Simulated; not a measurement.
# BeSe, r2SCAN: a self-consistent calculation at fixed positions

Program: an electronic-structure code (development build), plane waves with its own PAW datasets. The cell is a known structure type with other elements put in, at an estimated volume. It was generated, and needn't be a real material.

## Input

Lengths are in Å, energies in eV and positions fractional. Keys for the starting density, mixing and convergence are left out.

```yaml
crystal:
  lattice:
    - [0.0, 2.588852, 2.588852]
    - [2.588852, 0.0, 2.588852]
    - [2.588852, 2.588852, 0.0]
  atoms:
    - { symbol: Be, position: [0.0, 0.0, 0.0] }
    - { symbol: Se, position: [0.25, 0.25, 0.25] }
kpoints:
  mp_grid: { grid: [6, 6, 6], shift: [0.0, 0.0, 0.0] }
magnetization:
  spin_polarized: false
scf:
  occupations: { method: fermi_dirac }
  lower_state_search: "off"
hamiltonian:
  pseudopotentials: { kind: paw }
  xc: r2scan
basis:
  ecutwfc: 500
```

## Result

- Free energy: -5573.3364 eV per cell, -2786.6682 eV per atom (its zero depends on the PAW datasets)
- Energy extrapolated to zero smearing: -5573.3364 eV per cell
- Valence electrons: 18
- k-points at the start of the run: 16
- Spin: not polarised

Electrons near each atom are the smooth valence density's integral over a sphere (radii in Å: Be 1.31, Se 1.40). The spheres may overlap, only waves up to 11 Å⁻¹ are summed, and the values aren't ionic charges.

| Atom | Electrons |
|---|---|
| Be 1 | 2.07 |
| Se 2 | 15.26 |

Long-wave Fourier components of the smooth valence density, as its integral over the cell times exp(-iG·r), in electrons:

| h k l | d, Å | Re | Im |
|---|---|---|---|
| 1 1 1 | 2.989 | 0.52 | 10.9 |
| 0 0 1 | 2.989 | 0.52 | -10.9 |
| 0 1 0 | 2.989 | 0.52 | -10.9 |
| 1 0 0 | 2.989 | 0.52 | -10.9 |
| 0 1 1 | 2.589 | -9.52 | 0.00 |
| 1 0 1 | 2.589 | -9.52 | 0.00 |
| 1 1 0 | 2.589 | -9.52 | 0.00 |
| 1 1 2 | 1.831 | 7.05 | 0.00 |
| 1 -1 0 | 1.831 | 7.05 | 0.00 |
| 0 1 -1 | 1.831 | 7.05 | 0.00 |
| 1 0 -1 | 1.831 | 7.05 | 0.00 |
| 1 2 1 | 1.831 | 7.05 | 0.00 |
| 2 1 1 | 1.831 | 7.05 | 0.00 |
| 1 2 2 | 1.561 | -0.11 | -5.83 |

This state isn't known to be the ground state.
